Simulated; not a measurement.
# Cd2Rh4O8, a composed functional: a self-consistent calculation at fixed positions

Program: an electronic-structure code (development build), plane waves with its own PAW datasets. The cell matches entry 4329525 of the Crystallography Open Database, at 1.039 times its volume per atom.

## Input

Lengths are in Å, energies in eV and positions fractional. Keys for the starting density, mixing and convergence are left out.

```yaml
crystal:
  lattice:
    - [0.0, 4.41704, 4.41704]
    - [4.41704, 0.0, 4.41704]
    - [4.41704, 4.41704, 0.0]
  atoms:
    - { symbol: Cd, position: [0.0, 0.0, 0.0] }
    - { symbol: Cd, position: [0.25, 0.25, 0.25] }
    - { symbol: Rh, position: [0.625, 0.625, 0.625] }
    - { symbol: Rh, position: [0.125, 0.625, 0.625] }
    - { symbol: Rh, position: [0.625, 0.625, 0.125] }
    - { symbol: Rh, position: [0.625, 0.125, 0.625] }
    - { symbol: O, position: [0.3912, 0.3912, 0.3912] }
    - { symbol: O, position: [0.4236, 0.8588, 0.8588] }
    - { symbol: O, position: [0.3912, 0.3912, 0.8264] }
    - { symbol: O, position: [0.8588, 0.4236, 0.8588] }
    - { symbol: O, position: [0.8264, 0.3912, 0.3912] }
    - { symbol: O, position: [0.8588, 0.8588, 0.8588] }
    - { symbol: O, position: [0.3912, 0.8264, 0.3912] }
    - { symbol: O, position: [0.8588, 0.8588, 0.4236] }
kpoints:
  mp_grid: { grid: [4, 4, 4], shift: [0.0, 0.0, 0.0] }
magnetization:
  spin_polarized: false
scf:
  occupations: { method: fermi_dirac }
  lower_state_search: "off"
hamiltonian:
  pseudopotentials: { kind: paw }
  xc: { exchange: r2scan, correlation: pbe }
basis:
  ecutwfc: 500
```

## Result

- Free energy: -46738.5113 eV per cell, -3338.4651 eV per atom (its zero depends on the PAW datasets)
- Energy extrapolated to zero smearing: -46738.5110 eV per cell
- Valence electrons: 156
- k-points at the start of the run: 8
- Spin: not polarised

Electrons near each atom are the smooth valence density's integral over a sphere (radii in Å: Cd 1.40, Rh 1.40, O 0.95). The spheres may overlap, only waves up to 11 Å⁻¹ are summed, and the values aren't ionic charges.

| Atom | Electrons |
|---|---|
| Cd 1 | 18.79 |
| Cd 2 | 18.79 |
| Rh 3 | 16.47 |
| Rh 4 | 16.47 |
| Rh 5 | 16.47 |
| Rh 6 | 16.47 |
| O 7 | 5.71 |
| O 8 | 5.71 |
| O 9 | 5.71 |
| O 10 | 5.71 |
| O 11 | 5.71 |
| O 12 | 5.71 |
| O 13 | 5.71 |
| O 14 | 5.71 |

Long-wave Fourier components of the smooth valence density, as its integral over the cell times exp(-iG·r), in electrons:

| h k l | d, Å | Re | Im |
|---|---|---|---|
| 0 0 1 | 5.100 | -7.65 | 7.65 |
| 0 1 0 | 5.100 | -7.65 | 7.65 |
| 1 0 0 | 5.100 | -7.65 | 7.65 |
| 1 1 1 | 5.100 | -7.65 | -7.65 |
| 0 1 -1 | 3.123 | 29.0 | 0.00 |
| 1 0 -1 | 3.123 | 29.0 | 0.00 |
| 1 1 2 | 3.123 | 29.0 | 0.00 |
| 1 2 1 | 3.123 | 29.0 | 0.00 |
| 1 -1 0 | 3.123 | 29.0 | 0.00 |
| 2 1 1 | 3.123 | 29.0 | 0.00 |
| 0 1 2 | 2.664 | 24.7 | 24.7 |
| 0 2 1 | 2.664 | 24.7 | 24.7 |
| 1 0 2 | 2.664 | 24.7 | 24.7 |
| 1 1 -1 | 2.664 | 24.7 | -24.7 |

This state isn't known to be the ground state.
